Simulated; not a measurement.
# Mg4O4, a composed functional: a self-consistent calculation at fixed positions

Program: an electronic-structure code (development build), plane waves with its own PAW datasets. The cell is strained, with displaced atoms. It was generated, and needn't be a real material.

## Input

Lengths are in Å, energies in eV and positions fractional. Keys for the starting density, mixing and convergence are left out.

```yaml
crystal:
  lattice:
    - [-2.035866, 4.432294, 2.080145]
    - [2.197013, -2.21504, 4.319225]
    - [2.169714, 2.264005, 0.038132]
  atoms:
    - { symbol: Mg, position: [0.995699, 0.006854, 0.993165] }
    - { symbol: Mg, position: [0.005665, 0.501218, 0.502346] }
    - { symbol: Mg, position: [0.506377, 0.759379, 0.761268] }
    - { symbol: Mg, position: [0.492503, 0.236257, 0.24415] }
    - { symbol: O, position: [0.235939, 0.369092, 0.882815] }
    - { symbol: O, position: [0.242171, 0.866182, 0.374218] }
    - { symbol: O, position: [0.751981, 0.132675, 0.620636] }
    - { symbol: O, position: [0.757777, 0.622864, 0.115529] }
kpoints:
  mp_grid: { grid: [4, 4, 6], shift: [0.0, 0.5, 0.0] }
magnetization:
  spin_polarized: false
scf:
  occupations: { method: fermi_dirac }
  lower_state_search: "off"
hamiltonian:
  pseudopotentials: { kind: paw }
  xc: { exchange: r2scan, correlation: pbe }
basis:
  ecutwfc: 500
```

## Result

- Free energy: -9993.1073 eV per cell, -1249.1384 eV per atom (its zero depends on the PAW datasets)
- Energy extrapolated to zero smearing: -9993.1073 eV per cell
- Valence electrons: 64
- k-points at the start of the run: 48
- Spin: not polarised

Electrons near each atom are the smooth valence density's integral over a sphere (radii in Å: Mg 1.40, O 0.95). The spheres may overlap, only waves up to 11 Å⁻¹ are summed, and the values aren't ionic charges.

| Atom | Electrons |
|---|---|
| Mg 1 | 9.47 |
| Mg 2 | 9.55 |
| Mg 3 | 9.34 |
| Mg 4 | 9.37 |
| O 5 | 5.79 |
| O 6 | 5.80 |
| O 7 | 5.81 |
| O 8 | 5.78 |

Long-wave Fourier components of the smooth valence density, as its integral over the cell times exp(-iG·r), in electrons:

| h k l | d, Å | Re | Im |
|---|---|---|---|
| 0 1 0 | 5.223 | 0.88 | -0.45 |
| 1 0 0 | 4.883 | 1.14 | -0.10 |
| 1 -1 0 | 3.982 | -1.06 | 0.62 |
| 1 1 0 | 3.259 | -1.71 | -0.01 |
| 1 0 1 | 3.027 | -1.44 | 0.81 |
| 0 0 1 | 2.940 | 1.03 | 0.33 |
| 1 -1 1 | 2.685 | 0.23 | 0.86 |
| 0 1 1 | 2.636 | 0.11 | -0.12 |
| 0 2 0 | 2.611 | -0.94 | -1.06 |
| 1 1 1 | 2.557 | 9.90 | -0.94 |
| 1 -2 0 | 2.519 | 10.0 | 0.46 |
| 0 1 -1 | 2.494 | 10.2 | -0.17 |
| 2 0 0 | 2.442 | 10.3 | -0.62 |
| 2 -1 0 | 2.402 | 0.37 | 0.95 |

This state isn't known to be the ground state.
